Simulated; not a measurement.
# Cl3Y3In3, a composed functional: a self-consistent calculation at fixed positions

Program: an electronic-structure code (development build), plane waves with its own PAW datasets. The cell is a known structure type with other elements put in, then strained and with its atoms displaced. It was generated, and needn't be a real material.

## Input

Lengths are in Å, energies in eV and positions fractional. Keys for the starting density, mixing and convergence are left out.

```yaml
crystal:
  lattice:
    - [4.002192, 6.915358, 0.004625]
    - [-3.984324, 6.905042, 0.007001]
    - [-0.001207, 0.00341, 4.058172]
  atoms:
    - { symbol: Cl, position: [0.340958, 0.355079, 0.007655] }
    - { symbol: Cl, position: [0.637404, 0.675383, 0.973433] }
    - { symbol: "Y", position: [0.592514, 0.405126, 0.480071] }
    - { symbol: "Y", position: [0.410502, 0.00441, 0.514528] }
    - { symbol: "Y", position: [0.006315, 0.579101, 0.508222] }
    - { symbol: Cl, position: [0.999987, 0.005064, 0.49151] }
    - { symbol: In, position: [0.236689, 0.784903, 0.022339] }
    - { symbol: In, position: [0.738067, 0.001428, 0.021076] }
    - { symbol: In, position: [0.003196, 0.231046, 0.002475] }
kpoints:
  mp_grid: { grid: [3, 3, 5], shift: [0.0, 0.0, 0.0] }
magnetization:
  spin_polarized: false
scf:
  occupations: { method: fermi_dirac }
  lower_state_search: "off"
hamiltonian:
  pseudopotentials: { kind: paw }
  xc: { exchange: r2scan, correlation: pbesol }
basis:
  ecutwfc: 500
```

## Result

- Free energy: -31726.8364 eV per cell, -3525.2040 eV per atom (its zero depends on the PAW datasets)
- Energy extrapolated to zero smearing: -31726.7477 eV per cell
- Valence electrons: 93
- k-points at the start of the run: 23
- Spin: not polarised

Electrons near each atom are the smooth valence density's integral over a sphere (radii in Å: Cl 1.28, Y 1.40, In 1.40). The spheres may overlap, only waves up to 11 Å⁻¹ are summed, and the values aren't ionic charges.

| Atom | Electrons |
|---|---|
| Cl 1 | 6.27 |
| Cl 2 | 6.27 |
| Y 3 | 8.72 |
| Y 4 | 8.75 |
| Y 5 | 8.69 |
| Cl 6 | 6.39 |
| In 7 | 11.47 |
| In 8 | 11.45 |
| In 9 | 11.46 |

Long-wave Fourier components of the smooth valence density, as its integral over the cell times exp(-iG·r), in electrons:

| h k l | d, Å | Re | Im |
|---|---|---|---|
| 1 0 0 | 6.923 | 4.23 | -0.91 |
| 1 1 0 | 6.910 | 6.92 | -1.44 |
| 0 1 0 | 6.907 | 8.57 | -0.94 |
| 0 0 1 | 4.058 | 12.3 | -2.27 |
| 2 1 0 | 3.995 | -3.84 | -6.39 |
| 1 -1 0 | 3.993 | -3.86 | 4.46 |
| 1 2 0 | 3.986 | -0.87 | 1.70 |
| 1 1 1 | 3.502 | 7.62 | -4.11 |
| 1 0 1 | 3.502 | 3.52 | -0.58 |
| 0 1 1 | 3.501 | 6.53 | 0.02 |
| 1 0 -1 | 3.501 | 3.58 | -0.15 |
| 0 1 -1 | 3.497 | 7.18 | 1.77 |
| 1 1 -1 | 3.497 | 3.99 | 2.04 |
| 2 0 0 | 3.461 | 4.31 | -3.95 |

This state isn't known to be the ground state.
